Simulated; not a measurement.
# Th2Cl8, r2SCAN: a self-consistent calculation at fixed positions

Program: an electronic-structure code (development build), plane waves with its own PAW datasets. The cell matches entry 4031205 of the Crystallography Open Database, at 1.032 times its volume per atom.

## Input

Lengths are in Å, energies in eV and positions fractional. Keys for the starting density, mixing and convergence are left out.

```yaml
crystal:
  lattice:
    - [-4.289793, 4.289793, 3.780535]
    - [4.289793, -4.289793, 3.780535]
    - [4.289793, 4.289793, -3.780535]
  atoms:
    - { symbol: Th, position: [0.125, 0.875, 0.25], spin: 0.1 }
    - { symbol: Th, position: [0.875, 0.125, 0.75], spin: 0.1 }
    - { symbol: Cl, position: [0.356, 0.795, 0.561], spin: 0.1 }
    - { symbol: Cl, position: [0.795, 0.734, 0.439], spin: 0.1 }
    - { symbol: Cl, position: [0.734, 0.795, 0.939], spin: 0.1 }
    - { symbol: Cl, position: [0.795, 0.356, 0.061], spin: 0.1 }
    - { symbol: Cl, position: [0.644, 0.205, 0.439], spin: 0.1 }
    - { symbol: Cl, position: [0.205, 0.644, 0.939], spin: 0.1 }
    - { symbol: Cl, position: [0.266, 0.205, 0.061], spin: 0.1 }
    - { symbol: Cl, position: [0.205, 0.266, 0.561], spin: 0.1 }
kpoints:
  mp_grid: { grid: [3, 3, 3], shift: [0.5, 0.5, 0.5] }
magnetization:
  spin_polarized: true
scf:
  occupations: { method: fermi_dirac, width: 0.0758 }
hamiltonian:
  pseudopotentials: { kind: paw }
  xc: r2scan
basis:
  ecutwfc: 500
total_charge: 1.0
```

## Result

- Free energy: -35185.5110 eV per cell, -3518.5511 eV per atom (its zero depends on the PAW datasets)
- Energy extrapolated to zero smearing: -35185.4274 eV per cell
- Valence electrons: 79
- k-points at the start of the run: 6
- Spin: collinear, with every site's spin moment under 0.01 μB

Electrons near each atom are the smooth valence density's integral over a sphere (radii in Å: Th 1.40, Cl 1.28). The spheres may overlap, only waves up to 11 Å⁻¹ are summed, and the values aren't ionic charges.

| Atom | Electrons |
|---|---|
| Th 1 | 8.32 |
| Th 2 | 8.32 |
| Cl 3 | 6.18 |
| Cl 4 | 6.18 |
| Cl 5 | 6.18 |
| Cl 6 | 6.18 |
| Cl 7 | 6.18 |
| Cl 8 | 6.18 |
| Cl 9 | 6.18 |
| Cl 10 | 6.18 |

Long-wave Fourier components of the smooth valence density, as its integral over the cell times exp(-iG·r), in electrons:

| h k l | d, Å | Re | Im |
|---|---|---|---|
| 0 1 0 | 5.673 | 9.61 | 0.00 |
| 0 1 -1 | 5.673 | -9.61 | 0.00 |
| 1 0 0 | 5.673 | 9.61 | 0.00 |
| 1 0 -1 | 5.673 | 9.61 | 0.00 |
| 1 -1 1 | 4.290 | -18.0 | 0.00 |
| 1 -1 -1 | 4.290 | 18.0 | 0.00 |
| 2 -1 -1 | 3.422 | -2.51 | 0.00 |
| 0 1 1 | 3.422 | -2.51 | 0.00 |
| 0 1 -2 | 3.422 | 2.51 | 0.00 |
| 1 0 1 | 3.422 | 2.51 | 0.00 |
| 1 0 -2 | 3.422 | 2.51 | 0.00 |
| 1 -2 0 | 3.422 | 2.51 | 0.00 |
| 1 -2 1 | 3.422 | 2.51 | 0.00 |
| 2 -1 0 | 3.422 | 2.51 | 0.00 |

This state isn't known to be the ground state.
